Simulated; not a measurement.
# Hg2Sm2Cs2Se6, PBE: a self-consistent calculation at fixed positions

Program: an electronic-structure code (development build), plane waves with its own PAW datasets. The cell is strained, with displaced atoms. It was generated, and needn't be a real material.

## Input

Lengths are in Å, energies in eV and positions fractional. Keys for the starting density, mixing and convergence are left out.

```yaml
crystal:
  lattice:
    - [4.317392, -0.007763, 0.019524]
    - [2.173037, -7.855149, 0.057258]
    - [-0.050638, 0.066677, -11.321761]
  atoms:
    - { symbol: Hg, position: [0.419255, 0.094564, 0.757972] }
    - { symbol: Hg, position: [0.548214, 0.900624, 0.250525] }
    - { symbol: Sm, position: [0.015959, 0.007015, 0.00731] }
    - { symbol: Sm, position: [0.026782, 0.975028, 0.503561] }
    - { symbol: Cs, position: [0.766176, 0.507528, 0.761958] }
    - { symbol: Cs, position: [0.265463, 0.493009, 0.247253] }
    - { symbol: Se, position: [0.387451, 0.243009, 0.954079] }
    - { symbol: Se, position: [0.619864, 0.750362, 0.461647] }
    - { symbol: Se, position: [0.626883, 0.74421, 0.048461] }
    - { symbol: Se, position: [0.399669, 0.243779, 0.552333] }
    - { symbol: Se, position: [0.104682, 0.869173, 0.754178] }
    - { symbol: Se, position: [0.948139, 0.118501, 0.250915] }
kpoints:
  mp_grid: { grid: [4, 3, 2], shift: [0.0, 0.0, 0.5] }
magnetization:
  spin_polarized: false
scf:
  occupations: { method: fermi_dirac }
  lower_state_search: "off"
hamiltonian:
  pseudopotentials: { kind: paw }
  xc: pbe
basis:
  ecutwfc: 420
```

## Result

- Free energy: -88277.1648 eV per cell, -7356.4304 eV per atom (its zero depends on the PAW datasets)
- Energy extrapolated to zero smearing: -88276.3546 eV per cell
- Valence electrons: 186
- k-points at the start of the run: 12
- Spin: not polarised

Electrons near each atom are the smooth valence density's integral over a sphere (radii in Å: Hg 1.40, Sm 1.40, Cs 1.40, Se 1.40). The spheres may overlap, only waves up to 11 Å⁻¹ are summed, and the values aren't ionic charges.

| Atom | Electrons |
|---|---|
| Hg 1 | 18.70 |
| Hg 2 | 18.63 |
| Sm 3 | 13.63 |
| Sm 4 | 13.64 |
| Cs 5 | 6.70 |
| Cs 6 | 6.71 |
| Se 7 | 15.10 |
| Se 8 | 15.06 |
| Se 9 | 15.02 |
| Se 10 | 14.97 |
| Se 11 | 15.06 |
| Se 12 | 15.03 |

Long-wave Fourier components of the smooth valence density, as its integral over the cell times exp(-iG·r), in electrons:

| h k l | d, Å | Re | Im |
|---|---|---|---|
| 0 0 1 | 11.321 | 1.87 | 0.69 |
| 0 1 0 | 7.851 | 65.8 | 2.91 |
| 0 1 -1 | 6.488 | -15.9 | -2.98 |
| 0 1 1 | 6.416 | 15.8 | -3.56 |
| 0 0 2 | 5.660 | -1.95 | -0.81 |
| 0 1 -2 | 4.618 | -11.7 | 1.08 |
| 0 1 2 | 4.566 | -9.80 | 1.23 |
| 1 1 0 | 4.167 | -18.4 | -7.57 |
| 1 0 0 | 4.159 | -22.4 | -7.57 |
| 0 2 0 | 3.925 | -10.1 | -0.28 |
| 1 1 -1 | 3.925 | 13.7 | -0.61 |
| 1 0 -1 | 3.911 | -23.2 | 1.07 |
| 1 0 1 | 3.897 | 24.6 | -1.52 |
| 1 1 1 | 3.895 | -16.4 | -3.02 |

This state isn't known to be the ground state.
